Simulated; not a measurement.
# Se, r2SCAN: a self-consistent calculation at fixed positions

Program: an electronic-structure code (development build), plane waves with its own PAW datasets. The system is an isolated atom, molecule or cluster in a periodic box.

## Input

Lengths are in Å, energies in eV and positions fractional. Keys for the starting density, mixing and convergence are left out.

```yaml
crystal:
  lattice:
    - [9.238462, 0.0, 0.0]
    - [0.0, 11.141761, 0.0]
    - [0.0, 0.0, 11.196764]
  atoms:
    - { symbol: Se, position: [0.246877, 0.531701, 0.728757] }
kpoints:
  mp_grid: { grid: [1, 1, 1], shift: [0.0, 0.0, 0.0] }
magnetization:
  spin_polarized: false
scf:
  occupations: { method: gaussian, width: 0.1606 }
  lower_state_search: "off"
hamiltonian:
  pseudopotentials: { kind: paw }
  xc: r2scan
basis:
  ecutwfc: 500
```

## Result

- Free energy: -5474.4943 eV per cell, -5474.4943 eV per atom (its zero depends on the PAW datasets)
- Energy extrapolated to zero smearing: -5474.3704 eV per cell
- Valence electrons: 16
- k-points at the start of the run: 1
- Spin: not polarised

Electrons near each atom are the smooth valence density's integral over a sphere (radii in Å: Se 1.40). The spheres may overlap, only waves up to 11 Å⁻¹ are summed, and the values aren't ionic charges.

| Atom | Electrons |
|---|---|
| Se 1 | 14.47 |

Long-wave Fourier components of the smooth valence density, as its integral over the cell times exp(-iG·r), in electrons:

| h k l | d, Å | Re | Im |
|---|---|---|---|
| 0 0 1 | 11.197 | -2.06 | 15.3 |
| 0 1 0 | 11.142 | -15.1 | 3.06 |
| 1 0 0 | 9.239 | 0.30 | -15.2 |
| 0 1 1 | 7.898 | -0.98 | -14.9 |
| 0 1 -1 | 7.898 | 4.88 | 14.1 |
| 1 0 1 | 7.126 | 14.5 | 2.24 |
| 1 0 -1 | 7.126 | -14.6 | 1.67 |
| 1 1 0 | 7.112 | 2.63 | 14.5 |
| 1 -1 0 | 7.112 | -3.19 | 14.4 |
| 1 1 1 | 6.003 | -14.2 | 0.66 |
| 1 1 -1 | 6.003 | 13.6 | -4.39 |
| 1 -1 1 | 6.003 | -13.4 | -4.91 |
| 1 -1 -1 | 6.003 | 14.2 | 1.21 |
| 0 0 2 | 5.598 | -13.5 | -3.70 |

This state isn't known to be the ground state.
